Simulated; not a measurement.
# Mo4Mg4Ba2, PBE: a self-consistent calculation at fixed positions

Program: an electronic-structure code (development build), plane waves with its own PAW datasets. The cell is a known structure type with other elements put in, then strained and with its atoms displaced. It was generated, and needn't be a real material.

## Input

Lengths are in Å, energies in eV and positions fractional. Keys for the starting density, mixing and convergence are left out.

```yaml
crystal:
  lattice:
    - [4.607619, 0.009019, 0.000927]
    - [0.009019, 4.647616, 0.031249]
    - [0.002246, 0.075686, 11.096646]
  atoms:
    - { symbol: Mo, position: [0.000549, 0.508452, 0.886695] }
    - { symbol: Mo, position: [0.475038, 0.984229, 0.123187] }
    - { symbol: Mg, position: [0.011335, 0.0256, 0.998166] }
    - { symbol: Mg, position: [0.523259, 0.468292, 0.999426] }
    - { symbol: Mg, position: [0.081782, 0.504628, 0.629036] }
    - { symbol: Mg, position: [0.510725, 0.024782, 0.369099] }
    - { symbol: Ba, position: [0.017288, 0.499973, 0.244447] }
    - { symbol: Ba, position: [0.508252, 0.015364, 0.71856] }
    - { symbol: Mo, position: [0.015025, 0.00432, 0.482912] }
    - { symbol: Mo, position: [0.501497, 0.48496, 0.497059] }
kpoints:
  mp_grid: { grid: [4, 4, 2], shift: [0.5, 0.5, 0.5] }
magnetization:
  spin_polarized: false
scf:
  occupations: { method: fermi_dirac }
  lower_state_search: "off"
hamiltonian:
  pseudopotentials: { kind: paw }
  xc: pbe
basis:
  ecutwfc: 420
```

## Result

- Free energy: -39405.2249 eV per cell, -3940.5225 eV per atom (its zero depends on the PAW datasets)
- Energy extrapolated to zero smearing: -39404.9176 eV per cell
- Valence electrons: 116
- k-points at the start of the run: 16
- Spin: not polarised

Electrons near each atom are the smooth valence density's integral over a sphere (radii in Å: Mo 1.40, Mg 1.40, Ba 1.40). The spheres may overlap, only waves up to 11 Å⁻¹ are summed, and the values aren't ionic charges.

| Atom | Electrons |
|---|---|
| Mo 1 | 12.52 |
| Mo 2 | 12.53 |
| Mg 3 | 9.32 |
| Mg 4 | 9.31 |
| Mg 5 | 9.31 |
| Mg 6 | 9.38 |
| Ba 7 | 7.43 |
| Ba 8 | 7.44 |
| Mo 9 | 12.43 |
| Mo 10 | 12.48 |

Long-wave Fourier components of the smooth valence density, as its integral over the cell times exp(-iG·r), in electrons:

| h k l | d, Å | Re | Im |
|---|---|---|---|
| 0 0 1 | 11.096 | -2.33 | -2.39 |
| 0 0 2 | 5.548 | 28.0 | -0.17 |
| 0 1 0 | 4.647 | -0.08 | -4.39 |
| 1 0 0 | 4.608 | -0.96 | -5.97 |
| 0 1 1 | 4.307 | -1.82 | -15.1 |
| 0 1 -1 | 4.266 | -1.28 | 15.6 |
| 1 0 1 | 4.256 | 3.90 | 15.6 |
| 1 0 -1 | 4.255 | 1.42 | -10.3 |
| 0 0 3 | 3.699 | 0.34 | -1.03 |
| 0 1 2 | 3.587 | 0.76 | -5.78 |
| 1 0 2 | 3.545 | -4.62 | 6.79 |
| 1 0 -2 | 3.544 | 6.27 | -6.47 |
| 0 1 -2 | 3.539 | -2.84 | -0.98 |
| 1 1 0 | 3.278 | -6.65 | 3.24 |

This state isn't known to be the ground state.
